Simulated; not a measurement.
# Au4Ga4, r2SCAN: a self-consistent calculation at fixed positions

Program: an electronic-structure code (development build), plane waves with its own PAW datasets. The cell is strained, with displaced atoms. It was generated, and needn't be a real material.

## Input

Lengths are in Å, energies in eV and positions fractional. Keys for the starting density, mixing and convergence are left out.

```yaml
crystal:
  lattice:
    - [6.449153, 0.010901, -0.098464]
    - [0.010679, 6.108946, -0.037255]
    - [-0.052657, -0.020337, 3.507993]
  atoms:
    - { symbol: Au, position: [0.215025, 0.994391, 0.267739] }
    - { symbol: Au, position: [0.825595, 0.003396, 0.703528] }
    - { symbol: Au, position: [0.668743, 0.474713, 0.804526] }
    - { symbol: Au, position: [0.332294, 0.54845, 0.186161] }
    - { symbol: Ga, position: [0.602013, 0.174402, 0.279595] }
    - { symbol: Ga, position: [0.424429, 0.770783, 0.765467] }
    - { symbol: Ga, position: [0.087278, 0.311356, 0.752953] }
    - { symbol: Ga, position: [0.915643, 0.686957, 0.307257] }
kpoints:
  mp_grid: { grid: [3, 3, 5], shift: [0.5, 0.5, 0.5] }
magnetization:
  spin_polarized: false
scf:
  occupations: { method: fermi_dirac, width: 0.0167 }
  lower_state_search: "off"
hamiltonian:
  pseudopotentials: { kind: paw }
  xc: r2scan
basis:
  ecutwfc: 500
```

## Result

- Free energy: -67814.3497 eV per cell, -8476.7937 eV per atom (its zero depends on the PAW datasets)
- Energy extrapolated to zero smearing: -67814.3484 eV per cell
- Valence electrons: 128
- k-points at the start of the run: 23
- Spin: not polarised

Electrons near each atom are the smooth valence density's integral over a sphere (radii in Å: Au 1.40, Ga 1.40). The spheres may overlap, only waves up to 11 Å⁻¹ are summed, and the values aren't ionic charges.

| Atom | Electrons |
|---|---|
| Au 1 | 17.98 |
| Au 2 | 18.10 |
| Au 3 | 18.12 |
| Au 4 | 18.29 |
| Ga 5 | 12.33 |
| Ga 6 | 12.86 |
| Ga 7 | 12.03 |
| Ga 8 | 12.08 |

Long-wave Fourier components of the smooth valence density, as its integral over the cell times exp(-iG·r), in electrons:

| h k l | d, Å | Re | Im |
|---|---|---|---|
| 1 0 0 | 6.447 | -4.92 | 0.05 |
| 0 1 0 | 6.109 | -1.04 | 3.74 |
| 1 1 0 | 4.441 | 19.5 | -2.35 |
| 1 -1 0 | 4.427 | 5.08 | 3.37 |
| 0 0 1 | 3.507 | 0.20 | 0.55 |
| 2 0 0 | 3.224 | -14.3 | 3.39 |
| 1 0 -1 | 3.120 | 14.5 | -7.71 |
| 0 1 -1 | 3.057 | -17.8 | 4.19 |
| 0 2 0 | 3.054 | 17.7 | -8.06 |
| 1 0 1 | 3.042 | -30.4 | -3.43 |
| 0 1 1 | 3.026 | -7.58 | -4.06 |
| 2 1 0 | 2.855 | -39.8 | 3.74 |
| 2 -1 0 | 2.847 | 26.1 | -0.42 |
| 1 1 -1 | 2.792 | -15.9 | -8.18 |

This state isn't known to be the ground state.
